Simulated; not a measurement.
# Cu2Bi4O8, r2SCAN: a self-consistent calculation at fixed positions

Program: an electronic-structure code (development build), plane waves with its own PAW datasets. The cell is strained, with displaced atoms. It was generated, and needn't be a real material.

## Input

Lengths are in Å, energies in eV and positions fractional. Keys for the starting density, mixing and convergence are left out.

```yaml
crystal:
  lattice:
    - [-0.102255, -0.034646, 6.032879]
    - [4.358662, -4.5091, 2.967103]
    - [4.289892, 4.338075, -3.116342]
  atoms:
    - { symbol: Cu, position: [0.172534, 0.99673, 0.955347] }
    - { symbol: Cu, position: [0.696106, 0.985741, 0.029382] }
    - { symbol: Bi, position: [0.36993, 0.800336, 0.489379] }
    - { symbol: Bi, position: [0.165828, 0.522824, 0.835975] }
    - { symbol: Bi, position: [0.693856, 0.143234, 0.518967] }
    - { symbol: Bi, position: [0.823029, 0.507937, 0.165077] }
    - { symbol: O, position: [0.883705, 0.908071, 0.318848] }
    - { symbol: O, position: [0.728854, 0.662664, 0.870802] }
    - { symbol: O, position: [0.431101, 0.108781, 0.710474] }
    - { symbol: O, position: [0.562017, 0.330988, 0.089192] }
    - { symbol: O, position: [0.202547, 0.130145, 0.280101] }
    - { symbol: O, position: [0.371829, 0.690634, 0.09759] }
    - { symbol: O, position: [0.059536, 0.90374, 0.692435] }
    - { symbol: O, position: [0.935247, 0.284615, 0.916813] }
kpoints:
  mp_grid: { grid: [4, 3, 3], shift: [0.5, 0.0, 0.0] }
magnetization:
  spin_polarized: false
scf:
  occupations: { method: fermi_dirac, width: 0.0243 }
  lower_state_search: "off"
hamiltonian:
  pseudopotentials: { kind: paw }
  xc: r2scan
basis:
  ecutwfc: 500
```

## Result

- Free energy: -67443.8160 eV per cell, -4817.4154 eV per atom (its zero depends on the PAW datasets)
- Energy extrapolated to zero smearing: -67443.8132 eV per cell
- Valence electrons: 146
- k-points at the start of the run: 18
- Spin: not polarised

Electrons near each atom are the smooth valence density's integral over a sphere (radii in Å: Cu 1.40, Bi 1.40, O 0.95). The spheres may overlap, only waves up to 11 Å⁻¹ are summed, and the values aren't ionic charges.

| Atom | Electrons |
|---|---|
| Cu 1 | 19.42 |
| Cu 2 | 18.69 |
| Bi 3 | 12.47 |
| Bi 4 | 12.65 |
| Bi 5 | 12.67 |
| Bi 6 | 12.73 |
| O 7 | 5.68 |
| O 8 | 5.59 |
| O 9 | 5.51 |
| O 10 | 5.62 |
| O 11 | 5.49 |
| O 12 | 5.68 |
| O 13 | 5.79 |
| O 14 | 5.62 |

Long-wave Fourier components of the smooth valence density, as the integral over the cell of the density times exp(-iG·r), in electrons:

| h k l | d, Å | Re | Im |
|---|---|---|---|
| 0 1 0 | 6.293 | 30.9 | 4.47 |
| 0 0 1 | 6.049 | 33.7 | 2.92 |
| 1 0 -1 | 5.027 | -5.45 | -1.21 |
| 1 1 -1 | 5.005 | -1.25 | -4.80 |
| 1 0 0 | 4.947 | 2.62 | 3.64 |
| 1 1 0 | 4.866 | 7.44 | -3.44 |
| 0 1 -1 | 4.404 | -0.31 | -3.53 |
| 0 1 1 | 4.320 | -0.30 | 1.63 |
| 1 -1 -1 | 3.338 | 10.9 | 3.87 |
| 1 -1 0 | 3.333 | -12.1 | -1.98 |
| 1 2 -1 | 3.319 | -29.6 | -16.1 |
| 1 1 -2 | 3.292 | 9.58 | 3.55 |
| 1 0 -2 | 3.280 | -32.5 | -9.69 |
| 1 2 0 | 3.260 | 18.4 | 11.0 |

This state isn't known to be the ground state.
